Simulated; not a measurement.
# Ge4Mg2Y4, RPBE: a self-consistent calculation at fixed positions

Program: an electronic-structure code (development build), plane waves with its own PAW datasets. The cell is disordered. It was generated, and needn't be a real material.

## Input

Lengths are in Å, energies in eV and positions fractional. Keys for the starting density, mixing and convergence are left out.

```yaml
crystal:
  lattice:
    - [5.647271, 0.383469, 0.627673]
    - [-0.688915, 6.063015, -0.524698]
    - [0.417271, 0.771643, 7.043482]
  atoms:
    - { symbol: Ge, position: [0.634625, 0.629371, 0.866167] }
    - { symbol: Ge, position: [0.727799, 0.770836, 0.17272] }
    - { symbol: Ge, position: [0.980192, 0.925623, 0.713379] }
    - { symbol: Ge, position: [0.178012, 0.282303, 0.695107] }
    - { symbol: Mg, position: [0.309317, 0.915458, 0.229971] }
    - { symbol: Mg, position: [0.905403, 0.13713, 0.275537] }
    - { symbol: "Y", position: [0.514491, 0.94836, 0.598959] }
    - { symbol: "Y", position: [0.127756, 0.537106, 0.018773] }
    - { symbol: "Y", position: [0.916855, 0.560695, 0.487694] }
    - { symbol: "Y", position: [0.450096, 0.37642, 0.322205] }
kpoints:
  mp_grid: { grid: [3, 3, 3], shift: [0.0, 0.5, 0.0] }
magnetization:
  spin_polarized: false
scf:
  occupations: { method: fermi_dirac }
  lower_state_search: "off"
hamiltonian:
  pseudopotentials: { kind: paw }
  xc: rpbe
basis:
  ecutwfc: 420
```

## Result

- Free energy: -36477.7792 eV per cell, -3647.7779 eV per atom (its zero depends on the PAW datasets)
- Energy extrapolated to zero smearing: -36477.6559 eV per cell
- Valence electrons: 120
- k-points at the start of the run: 14
- Spin: not polarised

Electrons near each atom are the smooth valence density's integral over a sphere (radii in Å: Ge 1.40, Mg 1.40, Y 1.40). The spheres may overlap, only waves up to 11 Å⁻¹ are summed, and the values aren't ionic charges.

| Atom | Electrons |
|---|---|
| Ge 1 | 13.00 |
| Ge 2 | 13.13 |
| Ge 3 | 12.99 |
| Ge 4 | 13.08 |
| Mg 5 | 9.07 |
| Mg 6 | 9.12 |
| Y 7 | 8.91 |
| Y 8 | 8.95 |
| Y 9 | 9.00 |
| Y 10 | 8.99 |

Long-wave Fourier components of the smooth valence density, as its integral over the cell times exp(-iG·r), in electrons:

| h k l | d, Å | Re | Im |
|---|---|---|---|
| 0 0 1 | 6.986 | -4.76 | 0.00 |
| 0 1 0 | 6.113 | 0.38 | 14.6 |
| 1 0 0 | 5.598 | 8.63 | 4.86 |
| 1 0 1 | 4.800 | 2.62 | 13.0 |
| 0 1 1 | 4.661 | -8.34 | 13.4 |
| 0 1 -1 | 4.543 | -11.7 | 15.9 |
| 1 -1 0 | 4.253 | 26.0 | 6.73 |
| 1 0 -1 | 4.035 | -10.1 | -4.26 |
| 1 1 0 | 4.014 | -18.9 | -8.13 |
| 1 -1 1 | 3.836 | 5.72 | 20.1 |
| 1 1 1 | 3.718 | 3.38 | -9.52 |
| 0 0 2 | 3.493 | -29.1 | -10.4 |
| 1 -1 -1 | 3.459 | 7.47 | -8.86 |
| 1 1 -1 | 3.283 | 0.28 | 2.37 |

This state isn't known to be the ground state.
